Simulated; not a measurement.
# PbBa3O, RPBE: a self-consistent calculation at fixed positions

Program: an electronic-structure code (development build), plane waves with its own PAW datasets. The cell is disordered. It was generated, and needn't be a real material.

## Input

Lengths are in Å, energies in eV and positions fractional. Keys for the starting density, mixing and convergence are left out.

```yaml
crystal:
  lattice:
    - [5.730552, 0.232745, -0.109635]
    - [-1.470831, 5.254863, -0.958064]
    - [-0.363522, 0.76129, 5.603584]
  atoms:
    - { symbol: Pb, position: [0.845096, 0.649739, 0.98609] }
    - { symbol: Ba, position: [0.331022, 0.532974, 0.226819] }
    - { symbol: Ba, position: [0.997961, 0.967344, 0.484448] }
    - { symbol: Ba, position: [0.550726, 0.077025, 0.878471] }
    - { symbol: O, position: [0.664638, 0.542347, 0.602917] }
kpoints:
  mp_grid: { grid: [3, 4, 3], shift: [0.5, 0.0, 0.5] }
magnetization:
  spin_polarized: false
scf:
  occupations: { method: gaussian, width: 0.1024 }
  lower_state_search: "off"
hamiltonian:
  pseudopotentials: { kind: paw }
  xc: rpbe
basis:
  ecutwfc: 420
```

## Result

- Free energy: -30367.8920 eV per cell, -6073.5784 eV per atom (its zero depends on the PAW datasets)
- Energy extrapolated to zero smearing: -30367.8832 eV per cell
- Valence electrons: 50
- k-points at the start of the run: 19
- Spin: not polarised

Electrons near each atom are the smooth valence density's integral over a sphere (radii in Å: Pb 1.40, Ba 1.40, O 0.95). The spheres may overlap, only waves up to 11 Å⁻¹ are summed, and the values aren't ionic charges.

| Atom | Electrons |
|---|---|
| Pb 1 | 12.22 |
| Ba 2 | 7.45 |
| Ba 3 | 7.42 |
| Ba 4 | 7.44 |
| O 5 | 5.48 |

Long-wave Fourier components of the smooth valence density, as its integral over the cell times exp(-iG·r), in electrons:

| h k l | d, Å | Re | Im |
|---|---|---|---|
| 0 0 1 | 5.644 | 6.17 | 1.52 |
| 1 0 0 | 5.571 | 0.45 | 10.6 |
| 0 1 0 | 5.395 | -6.01 | 10.3 |
| 1 -1 0 | 4.405 | 8.90 | -10.0 |
| 1 0 -1 | 4.146 | 7.70 | 7.40 |
| 0 1 -1 | 3.991 | -5.37 | -0.07 |
| 0 1 1 | 3.815 | -2.61 | 7.69 |
| 1 0 1 | 3.805 | -9.49 | 2.19 |
| 1 -1 -1 | 3.526 | -14.5 | -2.13 |
| 1 1 0 | 3.500 | -3.26 | 2.28 |
| 1 -1 1 | 3.422 | 0.20 | -6.52 |
| 1 1 -1 | 3.092 | -17.2 | 9.02 |
| 1 1 1 | 2.869 | -9.04 | 0.82 |
| 0 0 2 | 2.822 | 8.36 | -0.30 |

This state isn't known to be the ground state.
